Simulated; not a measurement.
# Os4Ir2, PBE0: a self-consistent calculation at fixed positions

Program: an electronic-structure code (development build), plane waves with its own PAW datasets. The cell is a known structure type with other elements put in, at an estimated volume. It was generated, and needn't be a real material.

## Input

Lengths are in Å, energies in eV and positions fractional. Keys for the starting density, mixing and convergence are left out.

```yaml
crystal:
  lattice:
    - [0.0, 3.503717, 3.503717]
    - [3.503717, 0.0, 3.503717]
    - [3.503717, 3.503717, 0.0]
  atoms:
    - { symbol: Os, position: [0.625, 0.625, 0.625] }
    - { symbol: Os, position: [0.125, 0.625, 0.625] }
    - { symbol: Os, position: [0.625, 0.625, 0.125] }
    - { symbol: Os, position: [0.625, 0.125, 0.625] }
    - { symbol: Ir, position: [0.0, 0.0, 0.0] }
    - { symbol: Ir, position: [0.25, 0.25, 0.25] }
kpoints:
  mp_grid: { grid: [3, 3, 3], shift: [0, 0, 0] }
magnetization:
  spin_polarized: false
scf:
  occupations: { method: fermi_dirac }
hamiltonian:
  pseudopotentials: { kind: paw }
  xc: pbe0
basis:
  ecutwfc: 420
```

## Result

The hybrid ran on the mesh above. Its free energy and density were then corrected to a 5×5×5 mesh, by adding the change that a PBE run showed between the two meshes.

- Free energy: -69394.7931 eV per cell, -11565.7989 eV per atom (its zero depends on the PAW datasets)
- Valence electrons: 98
- k-points at the start of the run: 4
- Spin: not polarised

Electrons near each atom are the smooth valence density's integral over a sphere (radii in Å: Os 1.40, Ir 1.40). The spheres may overlap, only waves up to 11 Å⁻¹ are summed, and the values aren't ionic charges.

| Atom | Electrons |
|---|---|
| Os 1 | 15.53 |
| Os 2 | 15.53 |
| Os 3 | 15.53 |
| Os 4 | 15.53 |
| Ir 5 | 15.91 |
| Ir 6 | 15.91 |

Long-wave Fourier components of the smooth valence density, as its integral over the cell times exp(-iG·r), in electrons:

| h k l | d, Å | Re | Im |
|---|---|---|---|
| 0 0 1 | 4.046 | -3.78 | 3.78 |
| 0 1 0 | 4.046 | -3.78 | 3.78 |
| 1 0 0 | 4.046 | -3.78 | 3.78 |
| 1 1 1 | 4.046 | -3.78 | -3.78 |
| 0 1 -1 | 2.478 | 15.9 | 0.00 |
| 1 0 -1 | 2.478 | 15.9 | 0.00 |
| 1 1 2 | 2.478 | 15.9 | 0.00 |
| 1 2 1 | 2.478 | 15.9 | 0.00 |
| 1 -1 0 | 2.478 | 15.9 | 0.00 |
| 2 1 1 | 2.478 | 15.9 | 0.00 |
| 0 1 2 | 2.113 | 14.1 | 14.1 |
| 0 2 1 | 2.113 | 14.1 | 14.1 |
| 1 0 2 | 2.113 | 14.1 | 14.1 |
| 1 1 -1 | 2.113 | 14.1 | -14.1 |

This state isn't known to be the ground state.
